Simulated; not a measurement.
# LuI2O2, PBE: a self-consistent calculation at fixed positions

Program: an electronic-structure code (development build), plane waves with its own PAW datasets. The cell is a crystal's, with a point defect. It was generated, and needn't be a real material.

## Input

Lengths are in Å, energies in eV and positions fractional. Keys for the starting density, mixing and convergence are left out.

```yaml
crystal:
  lattice:
    - [3.761071, 0.068087, -0.025446]
    - [0.068087, 3.854396, -0.00383]
    - [-0.060599, -0.009122, 9.359106]
  atoms:
    - { symbol: Lu, position: [0.76187, 0.738949, 0.380694] }
    - { symbol: I, position: [0.264034, 0.25762, 0.178865] }
    - { symbol: I, position: [0.748326, 0.737058, 0.824065] }
    - { symbol: O, position: [0.744227, 0.243717, 0.494655] }
    - { symbol: O, position: [0.250228, 0.73818, 0.492971] }
kpoints:
  mp_grid: { grid: [5, 5, 2], shift: [0.0, 0.0, 0.5] }
magnetization:
  spin_polarized: false
scf:
  occupations: { method: fermi_dirac }
  lower_state_search: "off"
hamiltonian:
  pseudopotentials: { kind: paw }
  xc: pbe
basis:
  ecutwfc: 420
```

## Result

- Free energy: -30892.6344 eV per cell, -6178.5269 eV per atom (its zero depends on the PAW datasets)
- Energy extrapolated to zero smearing: -30892.5142 eV per cell
- Valence electrons: 71
- k-points at the start of the run: 25
- Spin: not polarised

Electrons near each atom are the smooth valence density's integral over a sphere (radii in Å: Lu 1.40, I 1.40, O 0.95). The spheres may overlap, only waves up to 11 Å⁻¹ are summed, and the values aren't ionic charges.

| Atom | Electrons |
|---|---|
| Lu 1 | 23.09 |
| I 2 | 15.07 |
| I 3 | 14.81 |
| O 4 | 5.43 |
| O 5 | 5.47 |

Long-wave Fourier components of the smooth valence density, as its integral over the cell times exp(-iG·r), in electrons:

| h k l | d, Å | Re | Im |
|---|---|---|---|
| 0 0 1 | 9.358 | -15.1 | -16.7 |
| 0 0 2 | 4.679 | -4.07 | 21.8 |
| 0 1 0 | 3.853 | -3.09 | 19.2 |
| 1 0 0 | 3.759 | 0.06 | 19.0 |
| 0 1 -1 | 3.564 | 8.25 | -14.1 |
| 0 1 1 | 3.561 | -7.32 | -12.9 |
| 1 0 -1 | 3.504 | 6.46 | -13.2 |
| 1 0 1 | 3.472 | -9.02 | -13.4 |
| 0 0 3 | 3.119 | -18.1 | -14.1 |
| 0 1 -2 | 2.977 | 33.5 | 3.10 |
| 0 1 2 | 2.972 | -32.3 | 0.14 |
| 1 0 -2 | 2.950 | 33.1 | -0.28 |
| 1 0 2 | 2.912 | -31.7 | 3.40 |
| 1 1 0 | 2.740 | -26.4 | 1.10 |

This state isn't known to be the ground state.
